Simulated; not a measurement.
# Hg6S4Cl4, PBE: a self-consistent calculation at fixed positions

Program: an electronic-structure code (development build), plane waves with its own PAW datasets. The cell is strained, with displaced atoms. It was generated, and needn't be a real material.

## Input

Lengths are in Å, energies in eV and positions fractional. Keys for the starting density, mixing and convergence are left out.

```yaml
crystal:
  lattice:
    - [-4.453548, 4.404252, 4.442222]
    - [4.596745, -4.303443, 4.48461]
    - [4.66144, 4.511335, -4.341413]
  atoms:
    - { symbol: Hg, position: [0.245347, 0.546034, 0.284671] }
    - { symbol: Hg, position: [0.754007, 0.953289, 0.20144] }
    - { symbol: Hg, position: [0.295167, 0.238341, 0.544721] }
    - { symbol: Hg, position: [0.182416, 0.752859, 0.941066] }
    - { symbol: Hg, position: [0.557526, 0.288051, 0.24135] }
    - { symbol: Hg, position: [0.958003, 0.198296, 0.762626] }
    - { symbol: S, position: [0.538694, 0.546102, 0.566472] }
    - { symbol: S, position: [0.498949, 0.016152, 0.967444] }
    - { symbol: S, position: [0.974048, 0.519898, 0.011785] }
    - { symbol: S, position: [0.004813, 0.963436, 0.495264] }
    - { symbol: Cl, position: [0.022819, 0.01452, 0.013156] }
    - { symbol: Cl, position: [0.494931, 0.010639, 0.482203] }
    - { symbol: Cl, position: [0.487283, 0.485099, 0.996205] }
    - { symbol: Cl, position: [0.999443, 0.485292, 0.495785] }
kpoints:
  mp_grid: { grid: [3, 3, 3], shift: [0.0, 0.0, 0.0] }
magnetization:
  spin_polarized: false
scf:
  occupations: { method: gaussian, width: 0.0149 }
  lower_state_search: "off"
hamiltonian:
  pseudopotentials: { kind: paw }
  xc: pbe
basis:
  ecutwfc: 420
```

## Result

- Free energy: -90811.5899 eV per cell, -6486.5421 eV per atom (its zero depends on the PAW datasets)
- Energy extrapolated to zero smearing: -90811.5899 eV per cell
- Valence electrons: 172
- k-points at the start of the run: 14
- Spin: not polarised

Electrons near each atom are the smooth valence density's integral over a sphere (radii in Å: Hg 1.40, S 1.32, Cl 1.28). The spheres may overlap, only waves up to 11 Å⁻¹ are summed, and the values aren't ionic charges.

| Atom | Electrons |
|---|---|
| Hg 1 | 18.56 |
| Hg 2 | 18.54 |
| Hg 3 | 18.64 |
| Hg 4 | 18.60 |
| Hg 5 | 18.53 |
| Hg 6 | 18.43 |
| S 7 | 5.17 |
| S 8 | 5.34 |
| S 9 | 5.37 |
| S 10 | 5.33 |
| Cl 11 | 6.18 |
| Cl 12 | 6.17 |
| Cl 13 | 6.16 |
| Cl 14 | 6.16 |

Long-wave Fourier components of the smooth valence density, as its integral over the cell times exp(-iG·r), in electrons:

| h k l | d, Å | Re | Im |
|---|---|---|---|
| 0 0 1 | 6.565 | 3.60 | -21.7 |
| 0 1 0 | 6.522 | 3.07 | -23.3 |
| 1 0 0 | 6.372 | 3.76 | -22.0 |
| 1 0 -1 | 6.324 | 0.08 | -20.5 |
| 1 -1 0 | 6.275 | -0.38 | 16.5 |
| 0 1 -1 | 6.237 | 0.10 | 20.3 |
| 1 -1 -1 | 4.624 | -21.7 | -3.79 |
| 1 1 -1 | 4.461 | -20.5 | 2.90 |
| 1 -1 1 | 4.454 | -18.6 | 3.01 |
| 0 1 1 | 3.843 | 12.4 | 32.0 |
| 1 0 1 | 3.762 | 18.6 | 33.4 |
| 1 1 0 | 3.756 | 14.5 | 35.3 |
| 1 0 -2 | 3.732 | -15.1 | -38.2 |
| 1 -2 0 | 3.696 | 16.5 | 30.1 |

This state isn't known to be the ground state.
